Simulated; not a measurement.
# Na2Pt2S2, ωPBEh: a self-consistent calculation at fixed positions

Program: an electronic-structure code (development build), plane waves with its own PAW datasets. The cell is a known structure type with other elements put in, at an estimated volume. It was generated, and needn't be a real material.

## Input

Lengths are in Å, energies in eV and positions fractional. Keys for the starting density, mixing and convergence are left out.

```yaml
crystal:
  lattice:
    - [2.86688, 3.569957, 0.0]
    - [2.86688, -3.569957, 0.0]
    - [0.0, 0.0, -5.930221]
  atoms:
    - { symbol: Na, position: [0.373, 0.627, 0.75] }
    - { symbol: Na, position: [0.627, 0.373, 0.25] }
    - { symbol: Pt, position: [0.0, 0.0, 0.0] }
    - { symbol: Pt, position: [0.0, 0.0, 0.5] }
    - { symbol: S, position: [0.792, 0.208, 0.75] }
    - { symbol: S, position: [0.208, 0.792, 0.25] }
kpoints:
  mp_grid: { grid: [3, 3, 2], shift: [0, 0, 0] }
magnetization:
  spin_polarized: false
scf:
  occupations: { method: gaussian, width: 0.0937 }
hamiltonian:
  pseudopotentials: { kind: paw }
  xc: wpbeh
basis:
  ecutwfc: 420
```

## Result

The hybrid ran on the mesh above. Its free energy and density were then corrected to a 4×4×3 mesh, by adding the change that a PBE run showed between the two meshes.

- Free energy: -29811.0829 eV per cell, -4968.5138 eV per atom (its zero depends on the PAW datasets)
- Valence electrons: 66
- k-points at the start of the run: 8
- Spin: not polarised

Electrons near each atom are the smooth valence density's integral over a sphere (radii in Å: Na 1.40, Pt 1.40, S 1.32). The spheres may overlap, only waves up to 11 Å⁻¹ are summed, and the values aren't ionic charges.

| Atom | Electrons |
|---|---|
| Na 1 | 8.26 |
| Na 2 | 8.26 |
| Pt 3 | 17.44 |
| Pt 4 | 17.44 |
| S 5 | 5.98 |
| S 6 | 5.98 |

Long-wave Fourier components of the smooth valence density, as its integral over the cell times exp(-iG·r), in electrons:

| h k l | d, Å | Re | Im |
|---|---|---|---|
| 0 1 0 | 4.471 | 20.0 | 0.00 |
| 1 0 0 | 4.471 | 20.0 | 0.00 |
| 1 -1 0 | 3.570 | 18.7 | 0.00 |
| 0 1 1 | 3.570 | -3.70 | 0.00 |
| 0 1 -1 | 3.570 | 3.70 | 0.00 |
| 1 0 1 | 3.570 | 3.70 | 0.00 |
| 1 0 -1 | 3.570 | -3.70 | 0.00 |
| 1 -1 1 | 3.058 | -15.9 | 0.00 |
| 1 -1 -1 | 3.058 | 15.9 | 0.00 |
| 0 0 2 | 2.965 | 3.13 | 0.00 |
| 1 1 0 | 2.867 | 38.4 | 0.00 |
| 0 1 2 | 2.471 | 25.3 | 0.00 |
| 0 1 -2 | 2.471 | 25.3 | 0.00 |
| 1 0 2 | 2.471 | 25.3 | 0.00 |

This state isn't known to be the ground state.
